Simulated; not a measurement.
# InLi, r2SCAN: a self-consistent calculation at fixed positions

Program: an electronic-structure code (development build), plane waves with its own PAW datasets. The system is an isolated atom, molecule or cluster in a periodic box.

## Input

Lengths are in Å, energies in eV and positions fractional. Keys for the starting density, mixing and convergence are left out.

```yaml
crystal:
  lattice:
    - [12.033546, 0.0, 0.0]
    - [0.0, 9.198198, 0.0]
    - [0.0, 0.0, 10.852854]
  atoms:
    - { symbol: In, position: [0.739509, 0.5658, 0.666681] }
    - { symbol: Li, position: [0.523199, 0.509534, 0.507142] }
kpoints:
  mp_grid: { grid: [1, 1, 1], shift: [0.0, 0.0, 0.0] }
magnetization:
  spin_polarized: false
scf:
  occupations: { method: gaussian, width: 0.0106 }
  lower_state_search: "off"
hamiltonian:
  pseudopotentials: { kind: paw }
  xc: r2scan
basis:
  ecutwfc: 500
```

## Result

- Free energy: -5813.8030 eV per cell, -2906.9015 eV per atom (its zero depends on the PAW datasets)
- Energy extrapolated to zero smearing: -5813.8030 eV per cell
- Valence electrons: 16
- k-points at the start of the run: 1
- Spin: not polarised

Electrons near each atom are the smooth valence density's integral over a sphere (radii in Å: In 1.40, Li 1.40). The spheres may overlap, only waves up to 11 Å⁻¹ are summed, and the values aren't ionic charges.

| Atom | Electrons |
|---|---|
| In 1 | 11.25 |
| Li 2 | 2.28 |

Long-wave Fourier components of the smooth valence density, as its integral over the cell times exp(-iG·r), in electrons:

| h k l | d, Å | Re | Im |
|---|---|---|---|
| 1 0 0 | 12.034 | -3.55 | 12.9 |
| 0 0 1 | 10.853 | -8.90 | 10.9 |
| 0 1 0 | 9.198 | -13.8 | 5.08 |
| 1 0 1 | 8.059 | -7.13 | -7.12 |
| 1 0 -1 | 8.059 | 13.3 | -5.57 |
| 1 1 0 | 7.308 | -1.51 | -11.5 |
| 1 -1 0 | 7.308 | 7.87 | -10.7 |
| 0 1 1 | 7.017 | 3.72 | -11.8 |
| 0 1 -1 | 7.017 | 11.8 | 6.89 |
| 1 1 1 | 6.062 | 8.43 | 2.66 |
| 1 1 -1 | 6.062 | -9.54 | 8.99 |
| 1 -1 1 | 6.062 | 3.60 | 9.73 |
| 1 -1 -1 | 6.062 | -13.6 | 0.59 |
| 2 0 0 | 6.017 | -8.50 | -2.27 |

This state isn't known to be the ground state.
